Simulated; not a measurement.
# Sb2Au3, revPBE with spin-orbit coupling: a self-consistent calculation at fixed positions

Program: an electronic-structure code (development build), plane waves with its own PAW datasets. The cell is a known structure type with other elements put in, at an estimated volume. It was generated, and needn't be a real material.

## Input

Lengths are in Å, energies in eV and positions fractional. Keys for the starting density, mixing and convergence are left out.

```yaml
crystal:
  lattice:
    - [1.893841, 3.280227, 0.0]
    - [-1.893841, 3.280227, 0.0]
    - [0.0, -2.186818, 9.018549]
  atoms:
    - { symbol: Sb, position: [0.3988, 0.3988, 0.1964] }
    - { symbol: Sb, position: [0.6012, 0.6012, 0.8036] }
    - { symbol: Au, position: [0.7872, 0.7872, 0.3616] }
    - { symbol: Au, position: [0.2128, 0.2128, 0.6384] }
    - { symbol: Au, position: [0.0, 0.0, 0.0] }
kpoints:
  mp_grid: { grid: [6, 6, 2], shift: [0.5, 0.5, 0.5] }
magnetization:
  noncollinear: true
  spin_orbit: true
scf:
  occupations: { method: fermi_dirac }
hamiltonian:
  pseudopotentials: { kind: paw_fr }
  xc: revpbe
basis:
  ecutwfc: 420
```

## Result

- Free energy: -52575.7256 eV per cell, -10515.1451 eV per atom (its zero depends on the PAW datasets)
- Energy extrapolated to zero smearing: -52575.6841 eV per cell
- Valence electrons: 87
- k-points at the start of the run: 21
- Spin: spinor wavefunctions, with every site's spin moment under 0.01 μB

Electrons near each atom are the smooth valence density's integral over a sphere (radii in Å: Sb 1.40, Au 1.40). The spheres may overlap, only waves up to 11 Å⁻¹ are summed, and the values aren't ionic charges.

| Atom | Electrons |
|---|---|
| Sb 1 | 13.21 |
| Sb 2 | 13.21 |
| Au 3 | 17.88 |
| Au 4 | 17.88 |
| Au 5 | 17.96 |

Long-wave Fourier components of the smooth valence density, as its integral over the cell times exp(-iG·r), in electrons:

| h k l | d, Å | Re | Im |
|---|---|---|---|
| 0 0 1 | 9.018 | 4.00 | 0.00 |
| 0 0 2 | 4.509 | -7.88 | 0.00 |
| 1 1 -1 | 3.256 | 3.11 | 0.00 |
| 0 1 0 | 3.256 | 3.12 | 0.00 |
| 1 0 0 | 3.256 | 3.12 | 0.00 |
| 0 1 -1 | 3.188 | -4.20 | 0.00 |
| 1 0 -1 | 3.188 | -4.20 | 0.00 |
| 1 1 0 | 3.188 | -4.20 | 0.00 |
| 0 0 3 | 3.006 | 17.0 | 0.00 |
| 0 1 1 | 2.951 | 10.9 | 0.00 |
| 1 0 1 | 2.951 | 10.9 | 0.00 |
| 1 1 -2 | 2.951 | 10.8 | 0.00 |
| 0 1 -2 | 2.805 | 47.8 | 0.00 |
| 1 0 -2 | 2.805 | 47.8 | 0.00 |

This state isn't known to be the ground state.
